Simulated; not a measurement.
# Ir4Si4CdCo3N, a composed functional +U: a self-consistent calculation at fixed positions

Program: an electronic-structure code (development build), plane waves with its own PAW datasets. The cell is a stack of two films. It was generated, and needn't be a real material.

## Input

Lengths are in Å, energies in eV and positions fractional. Keys for the starting density, mixing and convergence are left out.

```yaml
crystal:
  lattice:
    - [5.427117, 0.128733, 0.013414]
    - [0.082728, 3.489086, 0.016991]
    - [0.023416, 0.046154, 9.200588]
  atoms:
    - { symbol: Ir, position: [0.670891, 0.388509, 0.203316] }
    - { symbol: Ir, position: [0.166473, 0.392068, 0.258723] }
    - { symbol: Ir, position: [0.670646, 0.877604, 0.560722] }
    - { symbol: Ir, position: [0.167669, 0.89028, 0.504201] }
    - { symbol: Si, position: [0.476377, 0.89456, 0.341576] }
    - { symbol: Si, position: [0.982155, 0.885483, 0.11912] }
    - { symbol: Si, position: [0.852551, 0.396894, 0.419088] }
    - { symbol: Si, position: [0.346377, 0.38626, 0.044212] }
    - { symbol: Cd, position: [0.048841, 0.436423, 0.732732] }
    - { symbol: Co, position: [0.293766, 0.936849, 0.884783] }
    - { symbol: Co, position: [0.545592, 0.436901, 0.727519] }
    - { symbol: Co, position: [0.807956, 0.929611, 0.880924] }
    - { symbol: "N", position: [0.550435, 0.931599, 0.731367] }
kpoints:
  mp_grid: { grid: [4, 5, 2], shift: [0.0, 0.0, 0.0] }
magnetization:
  spin_polarized: false
scf:
  occupations: { method: fermi_dirac }
  lower_state_search: "off"
hamiltonian:
  pseudopotentials: { kind: paw }
  xc: { exchange: rpbe, correlation: vwn5 }
  hubbard:
    projectors: all-electron-ortho-atomic
    sites:
      - { species: Co, l: d, u_eff: 5.93 }
      - { species: Ir, l: d, u_eff: 2.82 }
basis:
  ecutwfc: 420
```

## Result

- Free energy: -74937.0255 eV per cell, -5764.3866 eV per atom (its zero depends on the PAW datasets)
- Energy extrapolated to zero smearing: -74936.9523 eV per cell
- Valence electrons: 160
- k-points at the start of the run: 22
- Spin: not polarised

Electrons near each atom are the smooth valence density's integral over a sphere (radii in Å: Ir 1.40, Si 1.40, Cd 1.40, Co 1.39, N 1.02). The spheres may overlap, only waves up to 11 Å⁻¹ are summed, and the values aren't ionic charges.

| Atom | Electrons |
|---|---|
| Ir 1 | 16.67 |
| Ir 2 | 16.77 |
| Ir 3 | 17.19 |
| Ir 4 | 16.28 |
| Si 5 | 4.39 |
| Si 6 | 3.81 |
| Si 7 | 4.48 |
| Si 8 | 4.07 |
| Cd 9 | 19.03 |
| Co 10 | 17.16 |
| Co 11 | 18.17 |
| Co 12 | 16.80 |
| N 13 | 5.67 |

Eigenvalues of the Hubbard occupation matrices (for one spin):

- Ir 1 5d: 0.77 0.78 0.80 0.91 0.92
- Ir 2 5d: 0.74 0.77 0.81 0.89 0.92
- Ir 3 5d: 0.66 0.77 0.79 0.84 0.94
- Ir 4 5d: 0.73 0.81 0.84 0.90 0.93
- Co 10 3d: 0.45 0.83 0.91 0.94 0.94
- Co 11 3d: 0.40 0.84 0.91 0.94 0.94
- Co 12 3d: 0.27 0.93 0.93 0.95 0.96

Long-wave Fourier components of the smooth valence density, as its integral over the cell times exp(-iG·r), in electrons:

| h k l | d, Å | Re | Im |
|---|---|---|---|
| 0 0 1 | 9.200 | -6.73 | 29.0 |
| 1 0 0 | 5.423 | -0.33 | 0.12 |
| 1 0 1 | 4.681 | -5.38 | -3.19 |
| 1 0 -1 | 4.662 | 3.68 | 5.08 |
| 0 0 2 | 4.600 | -30.5 | 5.58 |
| 1 0 2 | 3.516 | 15.5 | 5.39 |
| 1 0 -2 | 3.500 | -9.31 | -10.8 |
| 0 1 0 | 3.486 | 1.35 | 2.25 |
| 0 1 1 | 3.270 | -10.6 | 6.59 |
| 0 1 -1 | 3.249 | 17.2 | -19.2 |
| 0 0 3 | 3.067 | -24.2 | 16.5 |
| 1 1 0 | 2.998 | -3.79 | -0.88 |
| 1 -1 0 | 2.871 | -0.99 | 1.31 |
| 1 1 1 | 2.859 | 2.45 | -4.12 |

This state isn't known to be the ground state.
